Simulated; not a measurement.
# NbCrF6, a composed functional: a self-consistent calculation at fixed positions

Program: an electronic-structure code (development build), plane waves with its own PAW datasets. The cell is strained, with displaced atoms. It was generated, and needn't be a real material.

## Input

Lengths are in Å, energies in eV and positions fractional. Keys for the starting density, mixing and convergence are left out.

```yaml
crystal:
  lattice:
    - [0.012053, 5.588031, -0.044805]
    - [5.536862, 0.012053, 0.032545]
    - [2.749629, 2.834222, -4.296526]
  atoms:
    - { symbol: Nb, position: [0.001927, 0.000671, 0.002145] }
    - { symbol: Cr, position: [0.502858, 0.500069, 0.01203] }
    - { symbol: F, position: [0.240262, 0.250628, 0.994257] }
    - { symbol: F, position: [0.248248, 0.755453, 0.000164] }
    - { symbol: F, position: [0.758039, 0.755862, 0.001788] }
    - { symbol: F, position: [0.758035, 0.246801, 0.003881] }
    - { symbol: F, position: [0.21276, 0.217802, 0.566358] }
    - { symbol: F, position: [0.779834, 0.779326, 0.427051] }
kpoints:
  mp_grid: { grid: [4, 4, 4], shift: [0.5, 0.5, 0.0] }
magnetization:
  spin_polarized: false
scf:
  occupations: { method: fermi_dirac }
  lower_state_search: "off"
hamiltonian:
  pseudopotentials: { kind: paw }
  xc: { exchange: r2scan, correlation: pbe }
basis:
  ecutwfc: 500
```

## Result

- Free energy: -12807.2958 eV per cell, -1600.9120 eV per atom (its zero depends on the PAW datasets)
- Energy extrapolated to zero smearing: -12807.1838 eV per cell
- Valence electrons: 69
- k-points at the start of the run: 32
- Spin: not polarised

Electrons near each atom are the smooth valence density's integral over a sphere (radii in Å: Nb 1.40, Cr 1.40, F 0.96). The spheres may overlap, only waves up to 11 Å⁻¹ are summed, and the values aren't ionic charges.

| Atom | Electrons |
|---|---|
| Nb 1 | 12.56 |
| Cr 2 | 13.27 |
| F 3 | 6.82 |
| F 4 | 6.82 |
| F 5 | 6.83 |
| F 6 | 6.83 |
| F 7 | 6.81 |
| F 8 | 6.83 |

Long-wave Fourier components of the smooth valence density, as its integral over the cell times exp(-iG·r), in electrons:

| h k l | d, Å | Re | Im |
|---|---|---|---|
| 1 0 1 | 4.717 | 2.32 | 0.98 |
| 0 1 0 | 4.677 | 0.83 | -0.03 |
| 1 0 0 | 4.648 | 1.59 | 0.14 |
| 0 1 1 | 4.627 | 1.64 | 0.81 |
| 0 0 1 | 4.290 | 33.6 | -1.20 |
| 1 1 1 | 3.942 | 31.3 | -1.06 |
| 1 -1 0 | 3.924 | 31.3 | 0.40 |
| 1 -1 1 | 2.924 | 5.74 | -0.67 |
| 1 1 2 | 2.907 | 5.92 | -3.24 |
| 1 1 0 | 2.898 | 5.67 | -0.72 |
| 1 -1 -1 | 2.868 | 5.80 | 0.78 |
| 2 0 1 | 2.794 | 4.57 | -0.22 |
| 0 2 1 | 2.768 | 4.43 | 0.17 |
| 1 0 2 | 2.562 | -7.39 | 0.81 |

This state isn't known to be the ground state.
